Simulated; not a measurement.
# Rh2Tl4, PBE: a self-consistent calculation at fixed positions

Program: an electronic-structure code (development build), plane waves with its own PAW datasets. The cell is disordered. It was generated, and needn't be a real material.

## Input

Lengths are in Å, energies in eV and positions fractional. Keys for the starting density, mixing and convergence are left out.

```yaml
crystal:
  lattice:
    - [5.684287, 0.117861, 0.201021]
    - [0.437291, 5.23705, -0.385558]
    - [0.226026, 0.725799, 4.265603]
  atoms:
    - { symbol: Rh, position: [0.344643, 0.360495, 0.539926] }
    - { symbol: Rh, position: [0.274453, 0.810245, 0.85762] }
    - { symbol: Tl, position: [0.924489, 0.104575, 0.548097] }
    - { symbol: Tl, position: [0.955755, 0.614003, 0.307964] }
    - { symbol: Tl, position: [0.644036, 0.388199, 0.989458] }
    - { symbol: Tl, position: [0.541879, 0.916152, 0.310192] }
kpoints:
  mp_grid: { grid: [3, 4, 4], shift: [0.0, 0.5, 0.0] }
magnetization:
  spin_polarized: false
scf:
  occupations: { method: fermi_dirac, width: 0.0136 }
  lower_state_search: "off"
hamiltonian:
  pseudopotentials: { kind: paw }
  xc: pbe
basis:
  ecutwfc: 420
```

## Result

- Free energy: -58578.4190 eV per cell, -9763.0698 eV per atom (its zero depends on the PAW datasets)
- Energy extrapolated to zero smearing: -58578.4174 eV per cell
- Valence electrons: 86
- k-points at the start of the run: 24
- Spin: not polarised

Electrons near each atom are the smooth valence density's integral over a sphere (radii in Å: Rh 1.40, Tl 1.40). The spheres may overlap, only waves up to 11 Å⁻¹ are summed, and the values aren't ionic charges.

| Atom | Electrons |
|---|---|
| Rh 1 | 16.18 |
| Rh 2 | 16.16 |
| Tl 3 | 11.48 |
| Tl 4 | 11.54 |
| Tl 5 | 11.50 |
| Tl 6 | 11.54 |

Long-wave Fourier components of the smooth valence density, as its integral over the cell times exp(-iG·r), in electrons:

| h k l | d, Å | Re | Im |
|---|---|---|---|
| 1 0 0 | 5.641 | -7.75 | -8.12 |
| 0 1 0 | 5.221 | -2.50 | 1.32 |
| 0 0 1 | 4.297 | -10.9 | -0.05 |
| 1 1 0 | 4.022 | 8.39 | 3.97 |
| 1 -1 0 | 3.666 | -6.89 | -3.36 |
| 1 0 1 | 3.561 | 8.10 | 2.15 |
| 0 1 1 | 3.476 | 1.69 | 14.3 |
| 1 0 -1 | 3.292 | -19.4 | 4.57 |
| 0 1 -1 | 3.180 | -5.44 | 9.29 |
| 1 1 1 | 3.144 | 17.6 | 7.39 |
| 2 0 0 | 2.821 | -0.29 | 11.7 |
| 1 -1 -1 | 2.804 | -15.3 | -17.0 |
| 1 -1 1 | 2.774 | -16.3 | -10.9 |
| 1 1 -1 | 2.766 | 9.55 | -32.2 |

This state isn't known to be the ground state.
